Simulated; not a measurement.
# F6Na2Ni2H, PBE: a self-consistent calculation at fixed positions

Program: an electronic-structure code (development build), plane waves with its own PAW datasets. The cell is a crystal's, with a point defect. It was generated, and needn't be a real material. It carries a charge of -2 e.

## Input

Lengths are in Å, energies in eV and positions fractional. Keys for the starting density, mixing and convergence are left out.

```yaml
crystal:
  lattice:
    - [3.09621, -0.018355, -0.001829]
    - [1.578609, -5.226258, -0.18132]
    - [0.004473, -0.265512, -7.726515]
  atoms:
    - { symbol: F, position: [0.904336, 0.15499, 0.75032] }
    - { symbol: F, position: [0.032699, 0.858496, 0.260377] }
    - { symbol: F, position: [0.635793, 0.788316, 0.928282] }
    - { symbol: F, position: [0.33611, 0.277636, 0.446118] }
    - { symbol: F, position: [0.353017, 0.216127, 0.068516] }
    - { symbol: F, position: [0.552918, 0.757207, 0.548761] }
    - { symbol: Na, position: [0.247986, 0.486485, 0.747272] }
    - { symbol: Na, position: [0.799819, 0.452579, 0.255355] }
    - { symbol: Ni, position: [0.971367, 0.046684, 0.00179], spin: 2.0 }
    - { symbol: Ni, position: [0.087419, 0.991179, 0.484686], spin: 2.0 }
    - { symbol: H, position: [0.608692, 0.90929, 0.794274] }
kpoints:
  mp_grid: { grid: [6, 4, 3], shift: [0.0, 0.5, 0.5] }
magnetization:
  spin_polarized: true
scf:
  occupations: { method: methfessel_paxton, width: 0.013 }
hamiltonian:
  pseudopotentials: { kind: paw }
  xc: pbe
total_charge: -2
basis:
  ecutwfc: 420
```

## Result

- Free energy: -19501.8988 eV per cell, -1772.8999 eV per atom (its zero depends on the PAW datasets)
- Energy extrapolated to zero smearing: -19501.8988 eV per cell
- Valence electrons: 99
- k-points at the start of the run: 36
- Spin: collinear
- Total spin moment of the cell: about 2.0 μB

Electrons near each atom are the smooth valence density's integral over a sphere (radii in Å: F 0.96, Na 1.40, Ni 1.38, H 0.66). The spheres may overlap, only waves up to 11 Å⁻¹ are summed, and the values aren't ionic charges. The spin moments are the program's own, from other spheres that don't overlap.

| Atom | Electrons | Spin moment, μB |
|---|---|---|
| F 1 | 6.75 | 0.03 |
| F 2 | 6.75 | 0.04 |
| F 3 | 6.77 | 0.01 |
| F 4 | 6.76 | 0.02 |
| F 5 | 6.82 | 0.04 |
| F 6 | 6.86 | 0.04 |
| Na 7 | 8.42 | 0.00 |
| Na 8 | 8.42 | 0.00 |
| Ni 9 | 18.34 | 0.85 |
| Ni 10 | 18.61 | 0.84 |
| H 11 | 0.65 | -0.01 |

Long-wave Fourier components of the smooth valence density, as the integral over the cell of the density times exp(-iG·r), in electrons:

| h k l | d, Å | Re | Im |
|---|---|---|---|
| 0 0 1 | 7.713 | -1.19 | -1.07 |
| 0 1 0 | 5.207 | 27.0 | -6.65 |
| 0 1 1 | 4.461 | 2.05 | -7.11 |
| 0 1 -1 | 4.184 | 3.90 | -4.48 |
| 0 0 2 | 3.856 | 20.0 | 4.33 |
| 0 1 2 | 3.207 | 31.8 | 1.59 |
| 0 1 -2 | 3.002 | 35.8 | -2.77 |
| 1 1 0 | 2.977 | 17.7 | -8.15 |
| 1 0 0 | 2.958 | 21.8 | -5.89 |
| 1 1 1 | 2.797 | -5.29 | 5.18 |
| 1 0 -1 | 2.780 | 0.61 | 16.7 |
| 1 1 -1 | 2.759 | 2.05 | 6.48 |
| 1 0 1 | 2.745 | 4.68 | 6.50 |
| 0 2 0 | 2.604 | 12.9 | 2.07 |

This state isn't known to be the ground state.
